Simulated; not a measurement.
# O8Lu2V2, r2SCAN: a self-consistent calculation at fixed positions

Program: an electronic-structure code (development build), plane waves with its own PAW datasets. The cell matches entry 1527817 of the Crystallography Open Database, at 1.000 times its volume per atom.

## Input

Lengths are in Å, energies in eV and positions fractional. Keys for the starting density, mixing and convergence are left out.

```yaml
crystal:
  lattice:
    - [-3.505, 3.505, 3.095]
    - [3.505, -3.505, 3.095]
    - [3.505, 3.505, -3.095]
  atoms:
    - { symbol: O, position: [0.54, 0.35, 0.19] }
    - { symbol: O, position: [0.1, 0.41, 0.31] }
    - { symbol: O, position: [0.16, 0.35, 0.81] }
    - { symbol: O, position: [0.1, 0.79, 0.69] }
    - { symbol: O, position: [0.21, 0.9, 0.31] }
    - { symbol: O, position: [0.65, 0.46, 0.81] }
    - { symbol: O, position: [0.59, 0.9, 0.69] }
    - { symbol: O, position: [0.65, 0.84, 0.19] }
    - { symbol: Lu, position: [0.0, 0.0, 0.0] }
    - { symbol: Lu, position: [0.75, 0.25, 0.5] }
    - { symbol: V, position: [0.5, 0.5, 0.0] }
    - { symbol: V, position: [0.25, 0.75, 0.5] }
kpoints:
  mp_grid: { grid: [4, 4, 4], shift: [0.5, 0.5, 0.5] }
magnetization:
  spin_polarized: false
scf:
  occupations: { method: fermi_dirac }
  lower_state_search: "off"
hamiltonian:
  pseudopotentials: { kind: paw }
  xc: r2scan
basis:
  ecutwfc: 500
```

## Result

- Free energy: -39886.4870 eV per cell, -3323.8739 eV per atom (its zero depends on the PAW datasets)
- Energy extrapolated to zero smearing: -39886.4870 eV per cell
- Valence electrons: 124
- k-points at the start of the run: 11
- Spin: not polarised

Electrons near each atom are the smooth valence density's integral over a sphere (radii in Å: O 0.95, Lu 1.40, V 1.40). The spheres may overlap, only waves up to 11 Å⁻¹ are summed, and the values aren't ionic charges.

| Atom | Electrons |
|---|---|
| O 1 | 5.86 |
| O 2 | 5.86 |
| O 3 | 5.86 |
| O 4 | 5.86 |
| O 5 | 5.86 |
| O 6 | 5.86 |
| O 7 | 5.86 |
| O 8 | 5.86 |
| Lu 9 | 22.83 |
| Lu 10 | 22.83 |
| V 11 | 16.25 |
| V 12 | 16.25 |

Long-wave Fourier components of the smooth valence density, as its integral over the cell times exp(-iG·r), in electrons:

| h k l | d, Å | Re | Im |
|---|---|---|---|
| 0 1 0 | 4.640 | 7.19 | -7.19 |
| 0 1 -1 | 4.640 | 7.19 | 7.19 |
| 1 0 0 | 4.640 | 7.19 | 7.19 |
| 1 0 -1 | 4.640 | 7.19 | -7.19 |
| 1 -1 1 | 3.505 | 60.3 | 0.00 |
| 1 -1 -1 | 3.505 | 60.3 | 0.00 |
| 0 1 1 | 2.797 | 2.88 | 2.88 |
| 0 1 -2 | 2.797 | 2.88 | -2.88 |
| 1 0 1 | 2.797 | 2.88 | -2.88 |
| 1 0 -2 | 2.797 | 2.88 | 2.88 |
| 1 -2 0 | 2.797 | 2.88 | -2.88 |
| 1 -2 1 | 2.797 | 2.88 | 2.88 |
| 2 -1 0 | 2.797 | 2.88 | -2.88 |
| 2 -1 -1 | 2.797 | 2.88 | 2.88 |

This state isn't known to be the ground state.
